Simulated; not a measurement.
# NiMo2Si2, PBE0: a self-consistent calculation at fixed positions

Program: an electronic-structure code (development build), plane waves with its own PAW datasets. The cell is a known structure type with other elements put in, then strained and with its atoms displaced. It was generated, and needn't be a real material.

## Input

Lengths are in Å, energies in eV and positions fractional. Keys for the starting density, mixing and convergence are left out.

```yaml
crystal:
  lattice:
    - [0.040526, -0.034489, 3.557254]
    - [3.951641, -2.538681, 1.848351]
    - [3.92799, 2.564903, -1.75825]
  atoms:
    - { symbol: Ni, position: [0.972838, 0.006371, 0.008844] }
    - { symbol: Mo, position: [0.495736, 0.684129, 0.699407] }
    - { symbol: Mo, position: [0.501501, 0.307288, 0.320812] }
    - { symbol: Si, position: [0.806933, 0.706377, 0.305203] }
    - { symbol: Si, position: [0.216894, 0.297097, 0.70164] }
kpoints:
  mp_grid: { grid: [4, 3, 3], shift: [0, 0, 0] }
magnetization:
  spin_polarized: false
scf:
  occupations: { method: fermi_dirac, width: 0.1113 }
hamiltonian:
  pseudopotentials: { kind: paw }
  xc: pbe0
basis:
  ecutwfc: 420
```

## Result

The hybrid ran on the mesh above. Its free energy and density were then corrected to a 6×4×4 mesh, by adding the change that a PBE run showed between the two meshes.

- Free energy: -17026.1220 eV per cell, -3405.2244 eV per atom (its zero depends on the PAW datasets)
- Valence electrons: 54
- k-points at the start of the run: 19
- Spin: not polarised

Electrons near each atom are the smooth valence density's integral over a sphere (radii in Å: Ni 1.38, Mo 1.40, Si 1.40). The spheres may overlap, only waves up to 11 Å⁻¹ are summed, and the values aren't ionic charges.

| Atom | Electrons |
|---|---|
| Ni 1 | 18.07 |
| Mo 2 | 12.60 |
| Mo 3 | 12.60 |
| Si 4 | 4.24 |
| Si 5 | 4.31 |

Long-wave Fourier components of the smooth valence density, as its integral over the cell times exp(-iG·r), in electrons:

| h k l | d, Å | Re | Im |
|---|---|---|---|
| 0 0 1 | 4.276 | 6.52 | -0.34 |
| 0 1 0 | 4.249 | 6.60 | -0.82 |
| 0 1 1 | 3.939 | 5.10 | -1.07 |
| 1 1 0 | 3.269 | 18.0 | 2.39 |
| 1 0 -1 | 3.214 | 17.0 | 3.79 |
| 1 1 -1 | 2.938 | -0.82 | 0.99 |
| 1 0 0 | 2.885 | -0.79 | 2.12 |
| 0 1 -1 | 2.534 | 24.1 | 1.32 |
| 1 2 0 | 2.372 | 20.1 | 1.56 |
| 1 1 1 | 2.353 | 20.0 | 0.66 |
| 1 0 -2 | 2.338 | 19.7 | 4.38 |
| 0 1 2 | 2.338 | 21.5 | -2.78 |
| 0 2 1 | 2.325 | 21.6 | -1.69 |
| 1 -1 -1 | 2.303 | 19.4 | 3.44 |

This state isn't known to be the ground state.
